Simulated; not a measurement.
# TeCd2Sb2, PBE: a self-consistent calculation at fixed positions

Program: an electronic-structure code (development build), plane waves with its own PAW datasets. The cell is a known structure type with other elements put in, then strained and with its atoms displaced. It was generated, and needn't be a real material.

## Input

Lengths are in Å, energies in eV and positions fractional. Keys for the starting density, mixing and convergence are left out.

```yaml
crystal:
  lattice:
    - [2.319462, 3.974178, 0.079906]
    - [-2.331848, 3.981329, 0.008854]
    - [0.118022, 0.085122, 7.668546]
  atoms:
    - { symbol: Te, position: [0.989765, 0.02308, 0.993683] }
    - { symbol: Cd, position: [0.318277, 0.334729, 0.632088] }
    - { symbol: Cd, position: [0.652652, 0.687487, 0.366694] }
    - { symbol: Sb, position: [0.373552, 0.325951, 0.248281] }
    - { symbol: Sb, position: [0.662792, 0.652783, 0.752513] }
kpoints:
  mp_grid: { grid: [5, 5, 3], shift: [0.5, 0.0, 0.5] }
magnetization:
  spin_polarized: false
scf:
  occupations: { method: fermi_dirac }
  lower_state_search: "off"
hamiltonian:
  pseudopotentials: { kind: paw }
  xc: pbe
basis:
  ecutwfc: 420
```

## Result

- Free energy: -36457.0238 eV per cell, -7291.4048 eV per atom (its zero depends on the PAW datasets)
- Energy extrapolated to zero smearing: -36456.9711 eV per cell
- Valence electrons: 86
- k-points at the start of the run: 38
- Spin: not polarised

Electrons near each atom are the smooth valence density's integral over a sphere (radii in Å: Te 1.40, Cd 1.40, Sb 1.40). The spheres may overlap, only waves up to 11 Å⁻¹ are summed, and the values aren't ionic charges.

| Atom | Electrons |
|---|---|
| Te 1 | 13.95 |
| Cd 2 | 18.80 |
| Cd 3 | 18.80 |
| Sb 4 | 13.11 |
| Sb 5 | 13.09 |

Long-wave Fourier components of the smooth valence density, as its integral over the cell times exp(-iG·r), in electrons:

| h k l | d, Å | Re | Im |
|---|---|---|---|
| 0 0 1 | 7.664 | -10.1 | 0.47 |
| 0 1 0 | 4.020 | -13.8 | -1.44 |
| 1 0 0 | 4.008 | -17.3 | 0.83 |
| 1 1 0 | 3.977 | -13.6 | -0.93 |
| 0 0 2 | 3.832 | -12.9 | 0.97 |
| 1 0 1 | 3.608 | 23.8 | 5.78 |
| 0 1 -1 | 3.583 | 16.9 | 0.04 |
| 1 1 1 | 3.563 | 22.1 | -1.55 |
| 0 1 1 | 3.538 | 21.8 | -4.11 |
| 1 1 -1 | 3.498 | 21.0 | 0.09 |
| 1 0 -1 | 3.498 | 17.0 | -2.29 |
| 1 0 2 | 2.824 | -2.23 | -2.01 |
| 0 1 -2 | 2.795 | 41.3 | -3.20 |
| 1 1 2 | 2.791 | 37.5 | 0.32 |

This state isn't known to be the ground state.
